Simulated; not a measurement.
# Al12Ni4, PBEsol: a self-consistent calculation at fixed positions

Program: an electronic-structure code (development build), plane waves with its own PAW datasets. The cell is a known structure type with other elements put in, then strained and with its atoms displaced. It was generated, and needn't be a real material.

## Input

Lengths are in Å, energies in eV and positions fractional. Keys for the starting density, mixing and convergence are left out.

```yaml
crystal:
  lattice:
    - [5.703041, -0.000166, 0.000613]
    - [-0.000231, 7.944591, -0.0006]
    - [0.000561, -0.000394, 5.218485]
  atoms:
    - { symbol: Al, position: [0.162008, 0.057342, 0.66522] }
    - { symbol: Al, position: [0.325458, 0.932258, 0.189315] }
    - { symbol: Al, position: [0.686154, 0.442409, 0.826479] }
    - { symbol: Al, position: [0.812258, 0.556492, 0.316746] }
    - { symbol: Al, position: [0.812563, 0.925952, 0.299992] }
    - { symbol: Al, position: [0.664881, 0.068796, 0.85126] }
    - { symbol: Al, position: [0.294913, 0.564692, 0.209781] }
    - { symbol: Al, position: [0.14574, 0.436677, 0.689843] }
    - { symbol: Ni, position: [0.400498, 0.240561, 0.924322] }
    - { symbol: Ni, position: [0.102583, 0.743034, 0.41312] }
    - { symbol: Ni, position: [0.887315, 0.26513, 0.56215] }
    - { symbol: Ni, position: [0.595493, 0.747402, 0.079695] }
    - { symbol: Al, position: [0.023717, 0.242895, 0.139624] }
    - { symbol: Al, position: [0.469599, 0.730166, 0.619905] }
    - { symbol: Al, position: [0.522955, 0.246337, 0.376568] }
    - { symbol: Al, position: [0.964679, 0.765318, 0.89032] }
kpoints:
  mp_grid: { grid: [3, 3, 4], shift: [0.5, 0.0, 0.5] }
magnetization:
  spin_polarized: false
scf:
  occupations: { method: fermi_dirac }
  lower_state_search: "off"
hamiltonian:
  pseudopotentials: { kind: paw }
  xc: pbesol
basis:
  ecutwfc: 420
```

## Result

- Free energy: -29516.3008 eV per cell, -1844.7688 eV per atom (its zero depends on the PAW datasets)
- Energy extrapolated to zero smearing: -29516.1933 eV per cell
- Valence electrons: 108
- k-points at the start of the run: 18
- Spin: not polarised

Electrons near each atom are the smooth valence density's integral over a sphere (radii in Å: Al 1.40, Ni 1.38). The spheres may overlap, only waves up to 11 Å⁻¹ are summed, and the values aren't ionic charges.

| Atom | Electrons |
|---|---|
| Al 1 | 2.18 |
| Al 2 | 2.40 |
| Al 3 | 2.29 |
| Al 4 | 2.36 |
| Al 5 | 2.42 |
| Al 6 | 2.45 |
| Al 7 | 2.51 |
| Al 8 | 2.40 |
| Ni 9 | 18.15 |
| Ni 10 | 18.30 |
| Ni 11 | 18.27 |
| Ni 12 | 18.26 |
| Al 13 | 2.18 |
| Al 14 | 2.16 |
| Al 15 | 2.15 |
| Al 16 | 2.17 |

Long-wave Fourier components of the smooth valence density, as its integral over the cell times exp(-iG·r), in electrons:

| h k l | d, Å | Re | Im |
|---|---|---|---|
| 0 1 0 | 7.945 | -1.72 | 0.28 |
| 1 0 0 | 5.703 | -0.78 | 0.80 |
| 0 0 1 | 5.218 | -0.12 | -3.41 |
| 1 -1 0 | 4.633 | -4.11 | -1.72 |
| 1 1 0 | 4.633 | -0.77 | -1.07 |
| 0 1 -1 | 4.362 | -25.8 | 0.80 |
| 0 1 1 | 4.361 | 32.0 | 0.97 |
| 0 2 0 | 3.972 | -58.8 | -0.82 |
| 1 0 1 | 3.850 | -41.8 | -2.46 |
| 1 0 -1 | 3.849 | -41.0 | 0.32 |
| 1 -1 1 | 3.465 | 33.0 | 0.12 |
| 1 1 1 | 3.465 | -29.6 | -0.72 |
| 1 1 -1 | 3.464 | -29.7 | 1.94 |
| 1 -1 -1 | 3.464 | 29.5 | -0.79 |

This state isn't known to be the ground state.
